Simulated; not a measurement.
# Se4YbNd3, PBE +U: a self-consistent calculation at fixed positions

Program: an electronic-structure code (development build), plane waves with its own PAW datasets. The cell is a stack of two films. It was generated, and needn't be a real material.

## Input

Lengths are in Å, energies in eV and positions fractional. Keys for the starting density, mixing and convergence are left out.

```yaml
crystal:
  lattice:
    - [4.082683, -0.032405, -0.116904]
    - [2.013278, 3.479239, -0.076476]
    - [-0.403517, -0.071838, 14.93384]
  atoms:
    - { symbol: Se, position: [0.402662, 0.827263, 0.051414] }
    - { symbol: Yb, position: [0.038153, 0.557025, 0.162424], spin: 1.0 }
    - { symbol: Nd, position: [0.399614, 0.834017, 0.427035], spin: -3.0 }
    - { symbol: Nd, position: [0.775282, 0.219704, 0.692131], spin: 3.0 }
    - { symbol: Nd, position: [0.175802, 0.555118, 0.925874], spin: -3.0 }
    - { symbol: Se, position: [0.711668, 0.211287, 0.321592] }
    - { symbol: Se, position: [0.097834, 0.526639, 0.559729] }
    - { symbol: Se, position: [0.305449, 0.980007, 0.807759] }
kpoints:
  mp_grid: { grid: [5, 5, 2], shift: [0.0, 0.0, 0.5] }
magnetization:
  spin_polarized: true
scf:
  occupations: { method: fermi_dirac }
hamiltonian:
  pseudopotentials: { kind: paw }
  xc: pbe
  hubbard:
    projectors: all-electron-ortho-atomic
    sites:
      - { species: Nd, l: f, u_eff: 6.17 }
      - { species: Yb, l: f, u_eff: 7.49 }
basis:
  ecutwfc: 420
```

## Result

- Free energy: -57673.3152 eV per cell, -7209.1644 eV per atom (its zero depends on the PAW datasets)
- Energy extrapolated to zero smearing: -57673.2400 eV per cell
- Valence electrons: 130
- k-points at the start of the run: 25
- Spin: collinear
- Total spin moment of the cell: about -3.4 μB

Electrons near each atom are the smooth valence density's integral over a sphere (radii in Å: Se 1.40, Yb 1.40, Nd 1.40). The spheres may overlap, only waves up to 11 Å⁻¹ are summed, and the values aren't ionic charges. The spin moments are the program's own, from other spheres that don't overlap.

| Atom | Electrons | Spin moment, μB |
|---|---|---|
| Se 1 | 15.30 | 0.01 |
| Yb 2 | 22.12 | -0.01 |
| Nd 3 | 11.52 | -3.03 |
| Nd 4 | 11.58 | 3.00 |
| Nd 5 | 11.67 | -2.99 |
| Se 6 | 15.18 | 0.02 |
| Se 7 | 15.11 | 0.00 |
| Se 8 | 15.37 | 0.00 |

Long-wave Fourier components of the smooth valence density, as its integral over the cell times exp(-iG·r), in electrons:

| h k l | d, Å | Re | Im |
|---|---|---|---|
| 0 0 1 | 14.915 | 6.49 | -6.04 |
| 0 0 2 | 7.458 | -2.13 | -6.11 |
| 0 0 3 | 4.972 | -8.41 | -8.54 |
| 0 0 4 | 3.729 | -11.6 | -9.75 |
| 1 0 0 | 3.547 | 8.98 | -21.7 |
| 1 1 0 | 3.497 | -6.17 | 0.77 |
| 0 1 0 | 3.495 | -10.2 | 10.5 |
| 1 0 -1 | 3.485 | -12.9 | -12.3 |
| 1 1 -1 | 3.446 | -18.7 | -10.2 |
| 1 0 1 | 3.418 | 10.3 | -19.8 |
| 0 1 -1 | 3.411 | -4.81 | 2.94 |
| 0 1 1 | 3.395 | 4.92 | 28.9 |
| 1 1 1 | 3.365 | 2.57 | -3.51 |
| 1 0 -2 | 3.259 | -5.56 | 4.39 |

A later search on this cell and these settings reached a lower state, so the state above isn't the ground state. An open f shell has many self-consistent states, and a run often ends in a higher one.
